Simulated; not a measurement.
# H2Cr4N5, BLYP: a self-consistent calculation at fixed positions

Program: an electronic-structure code (development build), plane waves with its own PAW datasets. The cell is a known structure type with other elements put in, at an estimated volume. It was generated, and needn't be a real material.

## Input

Lengths are in Å, energies in eV and positions fractional. Keys for the starting density, mixing and convergence are left out.

```yaml
crystal:
  lattice:
    - [2.9673482, 0.0, 0.0]
    - [-1.4836741, 2.56980326, 0.0]
    - [0.0, 0.0, 12.0348964]
  symmetry: { detect: false, time_reversal: true }
  atoms:
    - { symbol: H, position: [0.3333, 0.6667, 0.4697] }
    - { symbol: H, position: [0.6667, 0.3333, 0.5303] }
    - { symbol: Cr, position: [0.0, 0.0, 0.6987], spin: 3.0 }
    - { symbol: Cr, position: [0.0, 0.0, 0.3013], spin: 3.0 }
    - { symbol: Cr, position: [0.6667, 0.3333, 0.9001], spin: 3.0 }
    - { symbol: Cr, position: [0.3333, 0.6667, 0.0999], spin: 3.0 }
    - { symbol: "N", position: [0.6667, 0.3333, 0.1998] }
    - { symbol: "N", position: [0.3333, 0.6667, 0.8002] }
    - { symbol: "N", position: [0.3333, 0.6667, 0.3896] }
    - { symbol: "N", position: [0.6667, 0.3333, 0.6104] }
    - { symbol: "N", position: [0.0, 0.0, 0.0] }
kpoints:
  mp_grid: { grid: [7, 7, 2], shift: [0.0, 0.0, 0.5] }
magnetization:
  spin_polarized: true
scf:
  occupations: { method: fermi_dirac }
  lower_state_search: standard
hamiltonian:
  pseudopotentials: { kind: paw }
  xc: blyp
basis:
  ecutwfc: 420
```

## Result

- Free energy: -15501.1196 eV per cell, -1409.1927 eV per atom (its zero depends on the PAW datasets)
- Energy extrapolated to zero smearing: -15501.0293 eV per cell
- Valence electrons: 83
- k-points at the start of the run: 49
- Spin: collinear
- Total spin moment of the cell: about 0.0 μB

Electrons near each atom are the smooth valence density's integral over a sphere (radii in Å: H 0.66, Cr 1.40, N 1.02). The spheres may overlap, only waves up to 11 Å⁻¹ are summed, and the values aren't ionic charges. The spin moments are the program's own, from other spheres that don't overlap.

| Atom | Electrons | Spin moment, μB |
|---|---|---|
| H 1 | 1.08 | -0.01 |
| H 2 | 1.08 | 0.01 |
| Cr 3 | 14.00 | 2.05 |
| Cr 4 | 14.00 | -2.05 |
| Cr 5 | 13.90 | -2.14 |
| Cr 6 | 13.90 | 2.14 |
| N 7 | 5.01 | -0.01 |
| N 8 | 5.01 | 0.01 |
| N 9 | 5.21 | 0.03 |
| N 10 | 5.21 | -0.03 |
| N 11 | 5.02 | 0.00 |

Long-wave Fourier components of the smooth valence density, as its integral over the cell times exp(-iG·r), in electrons:

| h k l | d, Å | Re | Im |
|---|---|---|---|
| 0 0 1 | 12.035 | 11.9 | 0.00 |
| 0 0 2 | 6.017 | -11.7 | 0.00 |
| 0 0 3 | 4.012 | 11.6 | 0.00 |
| 0 0 4 | 3.009 | -10.2 | 0.00 |
| 0 1 0 | 2.570 | 4.85 | 0.00 |
| 1 0 0 | 2.570 | 4.85 | 0.00 |
| 1 -1 0 | 2.570 | 4.84 | 0.00 |
| 0 1 1 | 2.513 | -0.15 | 0.00 |
| 0 1 -1 | 2.513 | -14.1 | 0.00 |
| 1 0 1 | 2.513 | -14.1 | 0.00 |
| 1 0 -1 | 2.513 | -0.15 | 0.00 |
| 1 -1 1 | 2.513 | -0.16 | 0.00 |
| 1 -1 -1 | 2.513 | -14.1 | 0.00 |
| 0 0 5 | 2.407 | -18.6 | 0.00 |

This state isn't known to be the ground state.
